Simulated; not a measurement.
# H2Hf, r2SCAN: a self-consistent calculation at fixed positions

Program: an electronic-structure code (development build), plane waves with its own PAW datasets. The cell is a slab in vacuum. It was generated, and needn't be a real material.

## Input

Lengths are in Å, energies in eV and positions fractional. Keys for the starting density, mixing and convergence are left out.

```yaml
crystal:
  lattice:
    - [3.303992, 0.0, 0.0]
    - [-1.630258, -3.038929, 0.0]
    - [0.0, 0.0, 18.26282288]
  atoms:
    - { symbol: H, position: [0.439291, 0.551399, 0.5345736] }
    - { symbol: H, position: [0.142892, 0.841959, 0.46542641] }
    - { symbol: Hf, position: [0.782221, 0.17388, 0.49673587] }
kpoints:
  mp_grid: { grid: [6, 6, 1], shift: [0.0, 0.5, 0.0] }
magnetization:
  spin_polarized: false
scf:
  occupations: { method: fermi_dirac }
  lower_state_search: "off"
hamiltonian:
  pseudopotentials: { kind: paw }
  xc: r2scan
efield:
  axis: 3
  dipole_correction: true
  amplitude: 0.152
basis:
  ecutwfc: 500
```

## Result

- Free energy: -15764.4806 eV per cell, -5254.8269 eV per atom (its zero depends on the PAW datasets)
- Energy extrapolated to zero smearing: -15764.4636 eV per cell
- Valence electrons: 28
- k-points at the start of the run: 18
- Spin: not polarised

Electrons near each atom are the smooth valence density's integral over a sphere (radii in Å: H 0.66, Hf 1.40). The spheres may overlap, only waves up to 11 Å⁻¹ are summed, and the values aren't ionic charges.

| Atom | Electrons |
|---|---|
| H 1 | 0.70 |
| H 2 | 0.72 |
| Hf 3 | 23.82 |

Long-wave Fourier components of the smooth valence density, as its integral over the cell times exp(-iG·r), in electrons:

| h k l | d, Å | Re | Im |
|---|---|---|---|
| 0 0 1 | 18.263 | -27.6 | -0.54 |
| 0 0 2 | 9.131 | 26.3 | 1.03 |
| 0 0 3 | 6.088 | -24.6 | -1.44 |
| 0 0 4 | 4.566 | 22.4 | 1.76 |
| 0 0 5 | 3.653 | -20.2 | -2.01 |
| 0 0 6 | 3.044 | 18.0 | 2.18 |
| 0 1 0 | 3.039 | 7.65 | -14.5 |
| 0 1 1 | 2.998 | -7.84 | 14.0 |
| 0 1 -1 | 2.998 | -7.36 | 14.7 |
| 1 0 0 | 2.912 | 3.13 | 15.5 |
| 1 -1 0 | 2.894 | -12.6 | 10.3 |
| 0 1 2 | 2.883 | 7.94 | -13.4 |
| 0 1 -2 | 2.883 | 6.98 | -14.9 |
| 1 0 1 | 2.875 | -2.84 | -15.7 |

This state isn't known to be the ground state.
